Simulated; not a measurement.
# Si2Pt2La, ωPBEh: a self-consistent calculation at fixed positions

Program: an electronic-structure code (development build), plane waves with its own PAW datasets. The cell is a known structure type with other elements put in, then strained and with its atoms displaced. It was generated, and needn't be a real material.

## Input

Lengths are in Å, energies in eV and positions fractional. Keys for the starting density, mixing and convergence are left out.

```yaml
crystal:
  lattice:
    - [0.0044, 4.173228, -0.000152]
    - [4.183561, 0.0044, -0.003222]
    - [2.097767, 2.088992, -4.915217]
  atoms:
    - { symbol: Si, position: [0.428589, 0.396993, 0.262653] }
    - { symbol: Si, position: [0.611695, 0.632753, 0.752329] }
    - { symbol: Pt, position: [0.729258, 0.327212, 0.492662] }
    - { symbol: Pt, position: [0.295009, 0.787022, 0.486772] }
    - { symbol: La, position: [0.970821, 0.982298, 0.001152] }
kpoints:
  mp_grid: { grid: [3, 3, 3], shift: [0, 0, 0] }
magnetization:
  spin_polarized: false
scf:
  occupations: { method: gaussian, width: 0.0538 }
hamiltonian:
  pseudopotentials: { kind: paw }
  xc: wpbeh
basis:
  ecutwfc: 420
```

## Result

The hybrid ran on the mesh above. Its free energy and density were then corrected to a 5×5×4 mesh, by adding the change that a PBE run showed between the two meshes.

- Free energy: -32555.1664 eV per cell, -6511.0333 eV per atom (its zero depends on the PAW datasets)
- Valence electrons: 55
- k-points at the start of the run: 14
- Spin: not polarised

Electrons near each atom are the smooth valence density's integral over a sphere (radii in Å: Si 1.40, Pt 1.40, La 1.40). The spheres may overlap, only waves up to 11 Å⁻¹ are summed, and the values aren't ionic charges.

| Atom | Electrons |
|---|---|
| Si 1 | 4.43 |
| Si 2 | 4.01 |
| Pt 3 | 17.59 |
| Pt 4 | 17.46 |
| La 5 | 8.29 |

Long-wave Fourier components of the smooth valence density, as its integral over the cell times exp(-iG·r), in electrons:

| h k l | d, Å | Re | Im |
|---|---|---|---|
| 0 0 1 | 4.913 | -22.3 | -1.97 |
| 0 1 1 | 3.851 | 6.93 | -0.15 |
| 0 1 0 | 3.847 | -0.17 | 2.09 |
| 1 0 1 | 3.841 | 8.69 | 1.30 |
| 1 0 0 | 3.841 | -2.90 | 1.88 |
| 1 1 1 | 2.958 | -14.4 | 8.34 |
| 1 -1 0 | 2.951 | -13.6 | -5.53 |
| 0 1 2 | 2.581 | 0.94 | 0.80 |
| 0 1 -1 | 2.577 | 5.57 | -0.49 |
| 1 0 2 | 2.577 | 0.77 | 0.08 |
| 1 0 -1 | 2.577 | 7.65 | -0.11 |
| 1 1 2 | 2.535 | 19.6 | -4.58 |
| 1 1 0 | 2.533 | 19.3 | -6.94 |
| 1 -1 -1 | 2.531 | 19.5 | 3.96 |

This state isn't known to be the ground state.
